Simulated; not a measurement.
# P2Ta2O2Pd, PBE with spin-orbit coupling: a self-consistent calculation at fixed positions

Program: an electronic-structure code (development build), plane waves with its own PAW datasets. The cell is a known structure type with other elements put in, then strained and with its atoms displaced. It was generated, and needn't be a real material.

## Input

Lengths are in Å, energies in eV and positions fractional. Keys for the starting density, mixing and convergence are left out.

```yaml
crystal:
  lattice:
    - [-0.067732, 3.749014, 0.018889]
    - [3.817668, -0.067732, 0.045149]
    - [1.798375, 1.808596, -6.134614]
  atoms:
    - { symbol: P, position: [0.757218, 0.261177, 0.504453] }
    - { symbol: P, position: [0.246083, 0.762015, 0.494716] }
    - { symbol: Ta, position: [0.359304, 0.370055, 0.273899] }
    - { symbol: Ta, position: [0.622586, 0.636512, 0.728627] }
    - { symbol: O, position: [0.516321, 0.99396, 0.997981] }
    - { symbol: O, position: [0.997606, 0.498578, 0.000669] }
    - { symbol: Pd, position: [0.000474, 0.995534, 0.999209], spin: 1, spin_axis: [0.27069, 0.27223, -0.92337] }
kpoints:
  mp_grid: { grid: [5, 5, 3], shift: [0.5, 0.5, 0.0] }
magnetization:
  noncollinear: true
  spin_orbit: true
scf:
  occupations: { method: fermi_dirac }
hamiltonian:
  pseudopotentials: { kind: paw_fr }
  xc: pbe
basis:
  ecutwfc: 420
```

## Result

- Free energy: -29525.7657 eV per cell, -4217.9665 eV per atom (its zero depends on the PAW datasets)
- Energy extrapolated to zero smearing: -29525.6887 eV per cell
- Valence electrons: 66
- k-points at the start of the run: 75
- Spin: spinor wavefunctions, with every site's spin moment under 0.01 μB

Electrons near each atom are the smooth valence density's integral over a sphere (radii in Å: P 1.39, Ta 1.40, O 0.95, Pd 1.40). The spheres may overlap, only waves up to 11 Å⁻¹ are summed, and the values aren't ionic charges.

| Atom | Electrons |
|---|---|
| P 1 | 5.51 |
| P 2 | 5.50 |
| Ta 3 | 11.60 |
| Ta 4 | 11.57 |
| O 5 | 5.83 |
| O 6 | 5.79 |
| Pd 7 | 18.40 |

Long-wave Fourier components of the smooth valence density, as its integral over the cell times exp(-iG·r), in electrons:

| h k l | d, Å | Re | Im |
|---|---|---|---|
| 0 0 1 | 6.165 | 16.0 | 0.13 |
| 0 1 0 | 3.670 | 2.54 | 0.73 |
| 0 1 1 | 3.619 | 3.17 | 0.94 |
| 1 0 0 | 3.596 | 2.65 | -0.09 |
| 1 0 1 | 3.574 | 2.83 | 0.02 |
| 0 0 2 | 3.083 | 11.6 | 0.43 |
| 0 1 -1 | 2.831 | 21.2 | 0.19 |
| 1 0 -1 | 2.784 | 20.9 | 1.14 |
| 0 1 2 | 2.763 | 20.8 | 0.32 |
| 1 0 2 | 2.754 | 21.4 | 0.86 |
| 1 -1 0 | 2.723 | 11.1 | 0.94 |
| 1 1 1 | 2.626 | 10.7 | 0.98 |
| 1 -1 1 | 2.499 | 2.81 | 0.26 |
| 1 -1 -1 | 2.482 | 2.94 | 0.20 |

This state isn't known to be the ground state.
